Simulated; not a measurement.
# Ir2Si2Sm, PBE: a self-consistent calculation at fixed positions

Program: an electronic-structure code (development build), plane waves with its own PAW datasets. The cell is strained, with displaced atoms. It was generated, and needn't be a real material.

## Input

Lengths are in Å, energies in eV and positions fractional. Keys for the starting density, mixing and convergence are left out.

```yaml
crystal:
  lattice:
    - [-0.000918, 3.991762, -0.009729]
    - [4.018928, -0.000918, -0.018701]
    - [2.032055, 2.007414, -4.972783]
  atoms:
    - { symbol: Ir, position: [0.710229, 0.234882, 0.545376] }
    - { symbol: Ir, position: [0.237165, 0.734695, 0.491273] }
    - { symbol: Si, position: [0.385683, 0.382221, 0.287044] }
    - { symbol: Si, position: [0.591091, 0.586543, 0.812089] }
    - { symbol: Sm, position: [0.014843, 0.042279, 0.978941] }
kpoints:
  mp_grid: { grid: [5, 5, 4], shift: [0.0, 0.0, 0.5] }
magnetization:
  spin_polarized: false
scf:
  occupations: { method: fermi_dirac }
  lower_state_search: "off"
hamiltonian:
  pseudopotentials: { kind: paw }
  xc: pbe
basis:
  ecutwfc: 420
```

## Result

- Free energy: -33386.0934 eV per cell, -6677.2187 eV per atom (its zero depends on the PAW datasets)
- Energy extrapolated to zero smearing: -33385.7263 eV per cell
- Valence electrons: 58
- k-points at the start of the run: 50
- Spin: not polarised

Electrons near each atom are the smooth valence density's integral over a sphere (radii in Å: Ir 1.40, Si 1.40, Sm 1.40). The spheres may overlap, only waves up to 11 Å⁻¹ are summed, and the values aren't ionic charges.

| Atom | Electrons |
|---|---|
| Ir 1 | 16.41 |
| Ir 2 | 16.42 |
| Si 3 | 4.66 |
| Si 4 | 4.01 |
| Sm 5 | 13.87 |

Long-wave Fourier components of the smooth valence density, as its integral over the cell times exp(-iG·r), in electrons:

| h k l | d, Å | Re | Im |
|---|---|---|---|
| 0 0 1 | 4.958 | -14.4 | 4.63 |
| 0 1 1 | 3.737 | 12.2 | -1.00 |
| 0 1 0 | 3.713 | 7.21 | -3.03 |
| 1 0 1 | 3.709 | 6.12 | 0.86 |
| 1 0 0 | 3.697 | 5.53 | -1.52 |
| 1 -1 0 | 2.833 | -8.84 | 0.05 |
| 1 1 1 | 2.831 | -8.83 | -4.89 |
| 0 1 2 | 2.565 | 2.45 | 0.28 |
| 1 0 2 | 2.552 | 12.0 | 0.51 |
| 0 1 -1 | 2.541 | 4.46 | -3.15 |
| 1 0 -1 | 2.540 | 11.6 | -0.20 |
| 0 0 2 | 2.479 | 20.3 | -0.90 |
| 1 1 2 | 2.469 | 22.0 | -0.07 |
| 1 -1 -1 | 2.463 | 21.9 | 3.11 |

This state isn't known to be the ground state.
